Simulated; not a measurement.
# H8I2Ga2, r2SCAN: a self-consistent calculation at fixed positions

Program: an electronic-structure code (development build), plane waves with its own PAW datasets. The cell is a known structure type with other elements put in, at an estimated volume. It was generated, and needn't be a real material.

## Input

Lengths are in Å, energies in eV and positions fractional. Keys for the starting density, mixing and convergence are left out.

```yaml
crystal:
  lattice:
    - [3.87637, 3.563747, 0.0]
    - [3.87637, -3.563747, 0.0]
    - [0.0, 0.0, -7.776691]
  atoms:
    - { symbol: H, position: [0.1744, 0.1998, 0.75] }
    - { symbol: H, position: [0.8256, 0.8002, 0.25] }
    - { symbol: H, position: [0.1998, 0.1744, 0.25] }
    - { symbol: H, position: [0.8002, 0.8256, 0.75] }
    - { symbol: H, position: [0.6911, 0.3089, 0.572] }
    - { symbol: H, position: [0.3089, 0.6911, 0.072] }
    - { symbol: H, position: [0.3089, 0.6911, 0.428] }
    - { symbol: H, position: [0.6911, 0.3089, 0.928] }
    - { symbol: I, position: [0.3534, 0.6466, 0.75] }
    - { symbol: I, position: [0.6466, 0.3534, 0.25] }
    - { symbol: Ga, position: [0.839, 0.161, 0.75] }
    - { symbol: Ga, position: [0.161, 0.839, 0.25] }
kpoints:
  mp_grid: { grid: [4, 4, 3], shift: [0.5, 0.5, 0.5] }
magnetization:
  spin_polarized: false
scf:
  occupations: { method: fermi_dirac, width: 0.0222 }
  lower_state_search: "off"
hamiltonian:
  pseudopotentials: { kind: paw }
  xc: r2scan
basis:
  ecutwfc: 500
```

## Result

- Free energy: -22756.6216 eV per cell, -1896.3851 eV per atom (its zero depends on the PAW datasets)
- Energy extrapolated to zero smearing: -22756.6169 eV per cell
- Valence electrons: 68
- k-points at the start of the run: 12
- Spin: not polarised

Electrons near each atom are the smooth valence density's integral over a sphere (radii in Å: H 0.66, I 1.40, Ga 1.40). The spheres may overlap, only waves up to 11 Å⁻¹ are summed, and the values aren't ionic charges.

| Atom | Electrons |
|---|---|
| H 1 | 0.57 |
| H 2 | 0.57 |
| H 3 | 0.57 |
| H 4 | 0.57 |
| H 5 | 0.59 |
| H 6 | 0.59 |
| H 7 | 0.59 |
| H 8 | 0.59 |
| I 9 | 14.85 |
| I 10 | 14.85 |
| Ga 11 | 12.01 |
| Ga 12 | 12.01 |

Long-wave Fourier components of the smooth valence density, as its integral over the cell times exp(-iG·r), in electrons:

| h k l | d, Å | Re | Im |
|---|---|---|---|
| 0 1 0 | 5.247 | -4.87 | 0.00 |
| 1 0 0 | 5.247 | -4.87 | 0.00 |
| 0 1 1 | 4.350 | -1.07 | 0.00 |
| 0 1 -1 | 4.350 | 1.07 | 0.00 |
| 1 0 1 | 4.350 | 1.07 | 0.00 |
| 1 0 -1 | 4.350 | -1.07 | 0.00 |
| 0 0 2 | 3.888 | -45.8 | 0.00 |
| 1 1 0 | 3.876 | 45.3 | 0.00 |
| 1 -1 0 | 3.564 | -14.0 | 0.00 |
| 1 -1 1 | 3.240 | -37.2 | 0.00 |
| 1 -1 -1 | 3.240 | 37.2 | 0.00 |
| 0 1 2 | 3.124 | 1.05 | 0.00 |
| 0 1 -2 | 3.124 | 1.05 | 0.00 |
| 1 0 2 | 3.124 | 1.05 | 0.00 |

This state isn't known to be the ground state.
